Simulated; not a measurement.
# In2Zn2Na4, a composed functional: a self-consistent calculation at fixed positions

Program: an electronic-structure code (development build), plane waves with its own PAW datasets. The cell is a known structure type with other elements put in, at an estimated volume. It was generated, and needn't be a real material.

## Input

Lengths are in Å, energies in eV and positions fractional. Keys for the starting density, mixing and convergence are left out.

```yaml
crystal:
  lattice:
    - [4.529376, 3.691254, 0.0]
    - [4.529376, -3.691254, 0.0]
    - [0.0, 0.0, -5.702357]
  atoms:
    - { symbol: In, position: [0.2076, 0.7924, 0.75] }
    - { symbol: In, position: [0.7924, 0.2076, 0.25] }
    - { symbol: Zn, position: [0.5, 0.5, 0.0] }
    - { symbol: Zn, position: [0.5, 0.5, 0.5] }
    - { symbol: Na, position: [0.6614, 0.9836, 0.75] }
    - { symbol: Na, position: [0.3386, 0.0164, 0.25] }
    - { symbol: Na, position: [0.9836, 0.6614, 0.25] }
    - { symbol: Na, position: [0.0164, 0.3386, 0.75] }
kpoints:
  mp_grid: { grid: [3, 3, 3], shift: [0.5, 0.5, 0.0] }
magnetization:
  spin_polarized: false
scf:
  occupations: { method: fermi_dirac, width: 0.0298 }
  lower_state_search: "off"
hamiltonian:
  pseudopotentials: { kind: paw }
  xc: { exchange: r2scan, correlation: pbesol }
basis:
  ecutwfc: 500
```

## Result

- Free energy: -23864.6843 eV per cell, -2983.0855 eV per atom (its zero depends on the PAW datasets)
- Energy extrapolated to zero smearing: -23864.6792 eV per cell
- Valence electrons: 86
- k-points at the start of the run: 8
- Spin: not polarised

Electrons near each atom are the smooth valence density's integral over a sphere (radii in Å: In 1.40, Zn 1.40, Na 1.40). The spheres may overlap, only waves up to 11 Å⁻¹ are summed, and the values aren't ionic charges.

| Atom | Electrons |
|---|---|
| In 1 | 11.57 |
| In 2 | 11.57 |
| Zn 3 | 11.20 |
| Zn 4 | 11.20 |
| Na 5 | 8.28 |
| Na 6 | 8.28 |
| Na 7 | 8.28 |
| Na 8 | 8.28 |

Long-wave Fourier components of the smooth valence density, as its integral over the cell times exp(-iG·r), in electrons:

| h k l | d, Å | Re | Im |
|---|---|---|---|
| 0 1 0 | 5.723 | -8.14 | 0.00 |
| 1 0 0 | 5.723 | -8.14 | 0.00 |
| 1 1 0 | 4.529 | 21.6 | 0.00 |
| 0 1 1 | 4.039 | -7.20 | 0.00 |
| 0 1 -1 | 4.039 | 7.20 | 0.00 |
| 1 0 1 | 4.039 | 7.20 | 0.00 |
| 1 0 -1 | 4.039 | -7.20 | 0.00 |
| 1 -1 0 | 3.691 | -9.19 | 0.00 |
| 1 -1 1 | 3.099 | -16.3 | 0.00 |
| 1 -1 -1 | 3.099 | 16.3 | 0.00 |
| 0 2 0 | 2.861 | 11.0 | 0.00 |
| 2 0 0 | 2.861 | 11.0 | 0.00 |
| 0 0 2 | 2.851 | -24.0 | 0.00 |
| 1 2 0 | 2.795 | -25.8 | 0.00 |

This state isn't known to be the ground state.
